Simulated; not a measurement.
# Si2OCo2Sb2, revPBE: a self-consistent calculation at fixed positions

Program: an electronic-structure code (development build), plane waves with its own PAW datasets. The cell is a known structure type with other elements put in, then strained and with its atoms displaced. It was generated, and needn't be a real material.

## Input

Lengths are in Å, energies in eV and positions fractional. Keys for the starting density, mixing and convergence are left out.

```yaml
crystal:
  lattice:
    - [2.442271, 4.208591, 0.038071]
    - [-2.462056, 4.220014, 0.040266]
    - [-0.002959, 0.060973, 6.589918]
  atoms:
    - { symbol: Si, position: [0.007533, 0.022206, 0.27227] }
    - { symbol: Si, position: [0.984475, 0.998833, 0.705009] }
    - { symbol: O, position: [0.023181, 0.974024, 0.497814] }
    - { symbol: Co, position: [0.329915, 0.341537, 0.509848] }
    - { symbol: Co, position: [0.67292, 0.672284, 0.485405] }
    - { symbol: Sb, position: [0.3163, 0.355222, 0.979873] }
    - { symbol: Sb, position: [0.674733, 0.681035, 0.004237] }
kpoints:
  mp_grid: { grid: [4, 4, 3], shift: [0.0, 0.5, 0.5] }
magnetization:
  spin_polarized: false
scf:
  occupations: { method: fermi_dirac, width: 0.0231 }
  lower_state_search: "off"
hamiltonian:
  pseudopotentials: { kind: paw }
  xc: revpbe
basis:
  ecutwfc: 420
```

## Result

- Free energy: -25075.0258 eV per cell, -3582.1465 eV per atom (its zero depends on the PAW datasets)
- Energy extrapolated to zero smearing: -25075.0142 eV per cell
- Valence electrons: 78
- k-points at the start of the run: 24
- Spin: not polarised

Electrons near each atom are the smooth valence density's integral over a sphere (radii in Å: Si 1.40, O 0.95, Co 1.39, Sb 1.40). The spheres may overlap, only waves up to 11 Å⁻¹ are summed, and the values aren't ionic charges.

| Atom | Electrons |
|---|---|
| Si 1 | 4.54 |
| Si 2 | 5.31 |
| O 3 | 6.25 |
| Co 4 | 16.07 |
| Co 5 | 16.07 |
| Sb 6 | 13.06 |
| Sb 7 | 13.06 |

Long-wave Fourier components of the smooth valence density, as its integral over the cell times exp(-iG·r), in electrons:

| h k l | d, Å | Re | Im |
|---|---|---|---|
| 0 0 1 | 6.589 | -12.3 | 0.67 |
| 0 1 0 | 4.247 | -17.1 | 2.48 |
| 1 0 0 | 4.230 | -14.2 | -0.76 |
| 1 1 0 | 4.214 | -18.0 | 1.74 |
| 0 1 1 | 3.586 | 0.96 | -0.67 |
| 1 1 1 | 3.580 | -5.77 | -0.18 |
| 1 0 1 | 3.574 | 1.96 | 0.07 |
| 0 1 -1 | 3.554 | -4.71 | 0.56 |
| 1 0 -1 | 3.546 | -4.06 | 0.69 |
| 1 1 -1 | 3.520 | 1.40 | 0.22 |
| 0 0 2 | 3.295 | 46.8 | 2.39 |
| 1 1 2 | 2.619 | -16.3 | 0.10 |
| 0 1 2 | 2.616 | -17.8 | 0.95 |
| 1 0 2 | 2.610 | -15.5 | -1.55 |

This state isn't known to be the ground state.
